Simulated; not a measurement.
# I, a composed functional: a self-consistent calculation at fixed positions

Program: an electronic-structure code (development build), plane waves with its own PAW datasets. The system is an isolated atom, molecule or cluster in a periodic box.

## Input

Lengths are in Å, energies in eV and positions fractional. Keys for the starting density, mixing and convergence are left out.

```yaml
crystal:
  lattice:
    - [8.379672, 0.0, 0.0]
    - [0.0, 11.021741, 0.0]
    - [0.0, 0.0, 11.9663]
  atoms:
    - { symbol: I, position: [0.984056, 0.106735, 0.275298] }
kpoints:
  mp_grid: { grid: [1, 1, 1], shift: [0.0, 0.0, 0.0] }
magnetization:
  spin_polarized: false
scf:
  occupations: { method: fermi_dirac }
  lower_state_search: "off"
hamiltonian:
  pseudopotentials: { kind: paw }
  xc: { exchange: r2scan, correlation: pbe }
basis:
  ecutwfc: 500
```

## Result

- Free energy: -7526.0926 eV per cell, -7526.0926 eV per atom (its zero depends on the PAW datasets)
- Energy extrapolated to zero smearing: -7525.9575 eV per cell
- Valence electrons: 17
- k-points at the start of the run: 1
- Spin: not polarised

Electrons near each atom are the smooth valence density's integral over a sphere (radii in Å: I 1.40). The spheres may overlap, only waves up to 11 Å⁻¹ are summed, and the values aren't ionic charges.

| Atom | Electrons |
|---|---|
| I 1 | 14.89 |

Long-wave Fourier components of the smooth valence density, as its integral over the cell times exp(-iG·r), in electrons:

| h k l | d, Å | Re | Im |
|---|---|---|---|
| 0 0 1 | 11.966 | -2.59 | -16.1 |
| 0 1 0 | 11.022 | 12.7 | -10.1 |
| 1 0 0 | 8.380 | 15.6 | 1.57 |
| 0 1 1 | 8.107 | -11.5 | -10.5 |
| 0 1 -1 | 8.107 | 7.64 | 13.6 |
| 1 0 1 | 6.864 | -0.89 | -15.1 |
| 1 0 -1 | 6.864 | -3.87 | 14.6 |
| 1 1 0 | 6.671 | 12.6 | -8.11 |
| 1 -1 0 | 6.671 | 10.8 | 10.5 |
| 0 0 2 | 5.983 | -13.9 | 4.56 |
| 1 1 1 | 5.827 | -9.65 | -10.8 |
| 1 1 -1 | 5.827 | 5.79 | 13.3 |
| 1 -1 1 | 5.827 | 8.32 | -11.9 |
| 1 -1 -1 | 5.827 | -11.6 | 8.66 |

This state isn't known to be the ground state.
